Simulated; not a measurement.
# Pb4Sr2Ti4, PBE +U: a self-consistent calculation at fixed positions

Program: an electronic-structure code (development build), plane waves with its own PAW datasets. The cell is a known structure type with other elements put in, at an estimated volume. It was generated, and needn't be a real material.

## Input

Lengths are in Å, energies in eV and positions fractional. Keys for the starting density, mixing and convergence are left out.

```yaml
crystal:
  lattice:
    - [2.230251, 6.690754, -5.595631]
    - [4.460503, 0.0, 0.0]
    - [-2.230251, 2.230252, 5.595631]
  atoms:
    - { symbol: Pb, position: [0.311, 0.378, 0.067] }
    - { symbol: Pb, position: [0.811, 0.378, 0.567] }
    - { symbol: Pb, position: [0.189, 0.622, 0.433] }
    - { symbol: Pb, position: [0.689, 0.622, 0.933] }
    - { symbol: Sr, position: [0.0, 0.0, 0.0] }
    - { symbol: Sr, position: [0.5, 0.0, 0.5] }
    - { symbol: Ti, position: [0.125, 0.25, 0.625], spin: 1.0 }
    - { symbol: Ti, position: [0.625, 0.25, 0.125], spin: 1.0 }
    - { symbol: Ti, position: [0.375, 0.75, 0.875], spin: 1.0 }
    - { symbol: Ti, position: [0.875, 0.75, 0.375], spin: 1.0 }
kpoints:
  mp_grid: { grid: [2, 4, 3], shift: [0.0, 0.0, 0.0] }
magnetization:
  spin_polarized: true
scf:
  occupations: { method: gaussian, width: 0.1044 }
hamiltonian:
  pseudopotentials: { kind: paw }
  xc: pbe
  hubbard:
    sites: [{ species: Ti, l: d, u_eff: 2.48 }]
    projectors: all-electron-ortho-atomic
basis:
  ecutwfc: 420
```

## Result

- Free energy: -64700.7709 eV per cell, -6470.0771 eV per atom (its zero depends on the PAW datasets)
- Energy extrapolated to zero smearing: -64700.7559 eV per cell
- Valence electrons: 124
- k-points at the start of the run: 14 (the crystal's symmetry wasn't imposed)
- Spin: collinear
- Total spin moment of the cell: about 6.0 μB

Electrons near each atom are the smooth valence density's integral over a sphere (radii in Å: Pb 1.40, Sr 1.40, Ti 1.40). The spheres may overlap, only waves up to 11 Å⁻¹ are summed, and the values aren't ionic charges. The spin moments are the program's own, from other spheres that don't overlap.

| Atom | Electrons | Spin moment, μB |
|---|---|---|
| Pb 1 | 12.56 | -0.02 |
| Pb 2 | 12.56 | -0.02 |
| Pb 3 | 12.56 | -0.02 |
| Pb 4 | 12.56 | -0.02 |
| Sr 5 | 8.12 | 0.00 |
| Sr 6 | 8.12 | 0.00 |
| Ti 7 | 11.02 | 1.16 |
| Ti 8 | 11.02 | 1.16 |
| Ti 9 | 11.02 | 1.16 |
| Ti 10 | 11.02 | 1.16 |

Long-wave Fourier components of the smooth valence density, as its integral over the cell times exp(-iG·r), in electrons:

| h k l | d, Å | Re | Im |
|---|---|---|---|
| 1 0 -1 | 5.596 | -23.6 | 0.00 |
| 0 1 0 | 4.144 | -15.8 | 0.00 |
| 1 0 1 | 4.144 | -15.8 | 0.00 |
| 1 1 -1 | 4.144 | -15.7 | 0.00 |
| 2 0 0 | 4.144 | -15.8 | 0.00 |
| 1 -1 1 | 3.154 | 11.0 | 0.00 |
| 2 1 0 | 3.154 | 11.0 | 0.00 |
| 1 -1 -1 | 2.862 | 27.8 | 0.00 |
| 0 0 2 | 2.862 | 27.8 | 0.00 |
| 2 1 -2 | 2.862 | 27.8 | 0.00 |
| 3 0 -1 | 2.862 | 27.8 | 0.00 |
| 2 0 -2 | 2.798 | 7.80 | 0.00 |
| 1 1 1 | 2.748 | 36.3 | 0.00 |
| 0 1 -2 | 2.748 | 36.3 | 0.00 |

This state isn't known to be the ground state.
